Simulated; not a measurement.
# Sr3Sn6Ag6, r2SCAN: a self-consistent calculation at fixed positions

Program: an electronic-structure code (development build), plane waves with its own PAW datasets. The cell is a slab in vacuum. It was generated, and needn't be a real material.

## Input

Lengths are in Å, energies in eV and positions fractional. Keys for the starting density, mixing and convergence are left out.

```yaml
crystal:
  lattice:
    - [9.058156, 0.0, 0.0]
    - [0.844386, -4.476446, 0.0]
    - [0.0, 0.0, 20.397895]
  atoms:
    - { symbol: Sr, position: [0.037333, 0.965796, 0.010148] }
    - { symbol: Sr, position: [0.401426, 0.759628, 0.160256] }
    - { symbol: Sr, position: [0.808602, 0.530321, 0.308632] }
    - { symbol: Sn, position: [0.319618, 0.284955, 0.034995] }
    - { symbol: Sn, position: [0.738041, 0.128216, 0.168538] }
    - { symbol: Sn, position: [0.129728, 0.9256, 0.320944] }
    - { symbol: Sn, position: [0.158351, 0.371908, 0.144607] }
    - { symbol: Sn, position: [0.52734, 0.201455, 0.277773] }
    - { symbol: Sn, position: [0.928244, 0.993845, 0.429804] }
    - { symbol: Ag, position: [0.628582, 0.11911, 0.025041] }
    - { symbol: Ag, position: [0.025353, 0.014522, 0.165943] }
    - { symbol: Ag, position: [0.434324, 0.82444, 0.340756] }
    - { symbol: Ag, position: [0.85207, 0.550214, 0.106416] }
    - { symbol: Ag, position: [0.231669, 0.351744, 0.279724] }
    - { symbol: Ag, position: [0.642198, 0.115044, 0.40155] }
kpoints:
  mp_grid: { grid: [2, 4, 1], shift: [0.5, 0.5, 0.0] }
magnetization:
  spin_polarized: false
scf:
  occupations: { method: methfessel_paxton, width: 0.0236 }
  lower_state_search: "off"
hamiltonian:
  pseudopotentials: { kind: paw }
  xc: r2scan
basis:
  ecutwfc: 500
```

## Result

- Free energy: -92517.3860 eV per cell, -6167.8257 eV per atom (its zero depends on the PAW datasets)
- Energy extrapolated to zero smearing: -92517.3859 eV per cell
- Valence electrons: 228
- k-points at the start of the run: 4
- Spin: not polarised

Electrons near each atom are the smooth valence density's integral over a sphere (radii in Å: Sr 1.40, Sn 1.40, Ag 1.40). The spheres may overlap, only waves up to 11 Å⁻¹ are summed, and the values aren't ionic charges.

| Atom | Electrons |
|---|---|
| Sr 1 | 7.98 |
| Sr 2 | 8.04 |
| Sr 3 | 8.00 |
| Sn 4 | 12.31 |
| Sn 5 | 12.34 |
| Sn 6 | 12.38 |
| Sn 7 | 12.68 |
| Sn 8 | 12.49 |
| Sn 9 | 12.17 |
| Ag 10 | 17.91 |
| Ag 11 | 18.44 |
| Ag 12 | 18.19 |
| Ag 13 | 18.08 |
| Ag 14 | 18.29 |
| Ag 15 | 18.10 |

Long-wave Fourier components of the smooth valence density, as its integral over the cell times exp(-iG·r), in electrons:

| h k l | d, Å | Re | Im |
|---|---|---|---|
| 0 0 1 | 20.398 | 33.1 | -152 |
| 0 0 2 | 10.199 | -18.0 | -7.00 |
| 1 0 0 | 8.901 | 3.16 | 3.21 |
| 1 0 1 | 8.158 | 4.82 | -5.57 |
| 1 0 -1 | 8.158 | 19.9 | 0.78 |
| 0 0 3 | 6.799 | 30.7 | -38.0 |
| 1 0 2 | 6.706 | 2.55 | -3.60 |
| 1 0 -2 | 6.706 | -3.56 | 58.4 |
| 1 0 3 | 5.403 | -8.33 | -22.4 |
| 1 0 -3 | 5.403 | -74.9 | -6.83 |
| 0 0 4 | 5.099 | -21.9 | -20.5 |
| 0 1 0 | 4.476 | 42.7 | -37.7 |
| 2 0 0 | 4.451 | -1.28 | -14.4 |
| 1 0 4 | 4.425 | -39.1 | 7.93 |

This state isn't known to be the ground state.
